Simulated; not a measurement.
# SnC2H8, a composed functional: a self-consistent calculation at fixed positions

Program: an electronic-structure code (development build), plane waves with its own PAW datasets. The system is an isolated atom, molecule or cluster in a periodic box.

## Input

Lengths are in Å, energies in eV and positions fractional. Keys for the starting density, mixing and convergence are left out.

```yaml
crystal:
  lattice:
    - [13.737905, 0.0, 0.0]
    - [0.0, 14.231896, 0.0]
    - [0.0, 0.0, 12.643528]
  atoms:
    - { symbol: Sn, position: [0.538370164, 0.408102884, 0.494911248] }
    - { symbol: C, position: [0.476968633, 0.541337726, 0.542042839] }
    - { symbol: C, position: [0.420683923, 0.586187565, 0.446532043] }
    - { symbol: H, position: [0.449468527, 0.347805084, 0.428305737] }
    - { symbol: H, position: [0.571747222, 0.349935727, 0.607423219] }
    - { symbol: H, position: [0.639688457, 0.427787593, 0.416931527] }
    - { symbol: H, position: [0.427180498, 0.533861785, 0.608501225] }
    - { symbol: H, position: [0.53201299, 0.58851249, 0.564923934] }
    - { symbol: H, position: [0.360311543, 0.540948729, 0.428891414] }
    - { symbol: H, position: [0.468624241, 0.598732368, 0.391498775] }
    - { symbol: H, position: [0.389076883, 0.652194916, 0.473232343] }
kpoints:
  mp_grid: { grid: [1, 1, 1], shift: [0, 0, 0] }
magnetization:
  spin_polarized: false
scf:
  occupations: { method: fermi_dirac, width: 0.0579 }
hamiltonian:
  pseudopotentials: { kind: paw }
  xc: { exchange: pbe, correlation: pbe, exx: { coeff: 0.253 } }
basis:
  ecutwfc: 420
```

## Result

- Free energy: -6656.5173 eV per cell, -605.1379 eV per atom (its zero depends on the PAW datasets)
- Valence electrons: 30
- k-points at the start of the run: 1
- Spin: not polarised

Electrons near each atom are the smooth valence density's integral over a sphere (radii in Å: Sn 1.40, C 1.06, H 0.66). The spheres may overlap, only waves up to 11 Å⁻¹ are summed, and the values aren't ionic charges.

| Atom | Electrons |
|---|---|
| Sn 1 | 12.59 |
| C 2 | 4.45 |
| C 3 | 4.74 |
| H 4 | 0.66 |
| H 5 | 0.66 |
| H 6 | 0.65 |
| H 7 | 0.88 |
| H 8 | 0.93 |
| H 9 | 0.90 |
| H 10 | 1.04 |
| H 11 | 0.89 |

Long-wave Fourier components of the smooth valence density, as its integral over the cell times exp(-iG·r), in electrons:

| h k l | d, Å | Re | Im |
|---|---|---|---|
| 0 1 0 | 14.232 | -24.6 | -4.13 |
| 1 0 0 | 13.738 | -27.1 | -0.11 |
| 0 0 1 | 12.643 | -27.6 | -1.21 |
| 1 1 0 | 9.884 | 26.2 | 4.22 |
| 1 -1 0 | 9.884 | 18.2 | -3.87 |
| 0 1 1 | 9.452 | 23.1 | 4.88 |
| 0 1 -1 | 9.452 | 22.3 | 3.14 |
| 1 0 1 | 9.303 | 24.2 | 0.73 |
| 1 0 -1 | 9.303 | 25.7 | -0.76 |
| 1 1 1 | 7.787 | -24.0 | -4.82 |
| 1 1 -1 | 7.787 | -24.4 | -3.15 |
| 1 -1 1 | 7.787 | -16.1 | 3.82 |
| 1 -1 -1 | 7.787 | -17.6 | 4.02 |
| 0 2 0 | 7.116 | 11.9 | 5.48 |

This state isn't known to be the ground state.
